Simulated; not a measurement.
# SbSe, a composed functional: a self-consistent calculation at fixed positions

Program: an electronic-structure code (development build), plane waves with its own PAW datasets. The cell is a known structure type with other elements put in, at an estimated volume. It was generated, and needn't be a real material.

## Input

Lengths are in Å, energies in eV and positions fractional. Keys for the starting density, mixing and convergence are left out.

```yaml
crystal:
  lattice:
    - [0.0, 2.988286, 2.988286]
    - [2.988286, 0.0, 2.988286]
    - [2.988286, 2.988286, 0.0]
  atoms:
    - { symbol: Sb, position: [0.0, 0.0, 0.0] }
    - { symbol: Se, position: [0.5, 0.5, 0.5] }
kpoints:
  mp_grid: { grid: [3, 3, 3], shift: [0, 0, 0] }
magnetization:
  spin_polarized: false
scf:
  occupations: { method: fermi_dirac }
hamiltonian:
  pseudopotentials: { kind: paw }
  xc:
    exchange: pbe
    correlation: pbe
    exx: { coeff: 0.477, omega: 0.121 }
basis:
  ecutwfc: 420
```

## Result

The hybrid ran on the mesh above. Its free energy and density were then corrected to a 5×5×5 mesh, by adding the change that a PBE run showed between the two meshes.

- Free energy: -11963.9520 eV per cell, -5981.9760 eV per atom (its zero depends on the PAW datasets)
- Valence electrons: 31
- k-points at the start of the run: 4
- Spin: not polarised

Electrons near each atom are the smooth valence density's integral over a sphere (radii in Å: Sb 1.40, Se 1.40). The spheres may overlap, only waves up to 11 Å⁻¹ are summed, and the values aren't ionic charges.

| Atom | Electrons |
|---|---|
| Sb 1 | 12.81 |
| Se 2 | 14.93 |

Long-wave Fourier components of the smooth valence density, as its integral over the cell times exp(-iG·r), in electrons:

| h k l | d, Å | Re | Im |
|---|---|---|---|
| 0 1 0 | 3.451 | -2.02 | 0.00 |
| 1 0 0 | 3.451 | -2.02 | 0.00 |
| 0 0 1 | 3.451 | -2.02 | 0.00 |
| 1 1 1 | 3.451 | -2.02 | 0.00 |
| 0 1 1 | 2.988 | 19.6 | 0.00 |
| 1 0 1 | 2.988 | 19.6 | 0.00 |
| 1 1 0 | 2.988 | 19.6 | 0.00 |
| 0 1 -1 | 2.113 | 14.4 | 0.00 |
| 1 0 -1 | 2.113 | 14.4 | 0.00 |
| 1 1 2 | 2.113 | 14.4 | 0.00 |
| 1 2 1 | 2.113 | 14.4 | 0.00 |
| 1 -1 0 | 2.113 | 14.4 | 0.00 |
| 2 1 1 | 2.113 | 14.4 | 0.00 |
| 0 2 1 | 1.802 | -1.76 | 0.00 |

This state isn't known to be the ground state.
